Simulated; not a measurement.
# CdV3, a composed functional: a self-consistent calculation at fixed positions

Program: an electronic-structure code (development build), plane waves with its own PAW datasets. The cell is strained, with displaced atoms. It was generated, and needn't be a real material.

## Input

Lengths are in Å, energies in eV and positions fractional. Keys for the starting density, mixing and convergence are left out.

```yaml
crystal:
  lattice:
    - [4.974421, -0.063262, -0.174707]
    - [-0.063262, 4.974199, -0.063041]
    - [-0.174707, -0.063041, 4.866829]
  atoms:
    - { symbol: Cd, position: [0.953288, 0.011619, 0.983116] }
    - { symbol: V, position: [0.5152, 0.96791, 0.552969], spin: 2.0 }
    - { symbol: V, position: [0.929544, 0.559018, 0.504676], spin: -2.0 }
    - { symbol: V, position: [0.503189, 0.566199, 0.053773], spin: 2.0 }
kpoints:
  mp_grid: { grid: [2, 2, 2], shift: [0, 0, 0] }
magnetization:
  spin_polarized: true
scf:
  occupations: { method: fermi_dirac, width: 0.0611 }
hamiltonian:
  pseudopotentials: { kind: paw }
  xc:
    exchange: pbe
    correlation: pbe
    exx: { coeff: 0.219, omega: 0.186 }
basis:
  ecutwfc: 420
```

## Result

The hybrid ran on the mesh above. Its free energy and density were then corrected to a 4×4×4 mesh, by adding the change that a PBE run showed between the two meshes.

- Free energy: -16986.9753 eV per cell, -4246.7438 eV per atom (its zero depends on the PAW datasets)
- Valence electrons: 59
- k-points at the start of the run: 8
- Spin: collinear
- Total spin moment of the cell: about 3.5 μB

Electrons near each atom are the smooth valence density's integral over a sphere (radii in Å: Cd 1.40, V 1.40). The spheres may overlap, only waves up to 11 Å⁻¹ are summed, and the values aren't ionic charges. The spin moments are the program's own, from other spheres that don't overlap.

| Atom | Electrons | Spin moment, μB |
|---|---|---|
| Cd 1 | 18.60 | 0.00 |
| V 2 | 11.59 | 2.93 |
| V 3 | 11.60 | -2.94 |
| V 4 | 11.56 | 2.93 |

Long-wave Fourier components of the smooth valence density, as its integral over the cell times exp(-iG·r), in electrons:

| h k l | d, Å | Re | Im |
|---|---|---|---|
| 0 1 0 | 4.972 | 7.69 | 9.25 |
| 1 0 0 | 4.964 | 4.59 | 10.9 |
| 0 0 1 | 4.856 | 6.10 | 2.04 |
| 1 0 -1 | 3.602 | 6.70 | -2.20 |
| 1 -1 0 | 3.561 | 7.38 | 4.86 |
| 0 1 -1 | 3.522 | 6.24 | -9.75 |
| 1 1 0 | 3.466 | 4.39 | -2.32 |
| 0 1 1 | 3.428 | 7.34 | 4.33 |
| 1 0 1 | 3.354 | 4.83 | 1.43 |
| 1 1 -1 | 2.918 | 36.6 | 4.99 |
| 1 -1 -1 | 2.916 | 32.3 | 15.2 |
| 1 -1 1 | 2.829 | 31.3 | 7.29 |
| 1 1 1 | 2.734 | 32.7 | -2.79 |
| 0 2 0 | 2.486 | 28.2 | -9.09 |

A later search on this cell and these settings reached a state 14 meV per atom lower, so the state above isn't the ground state.
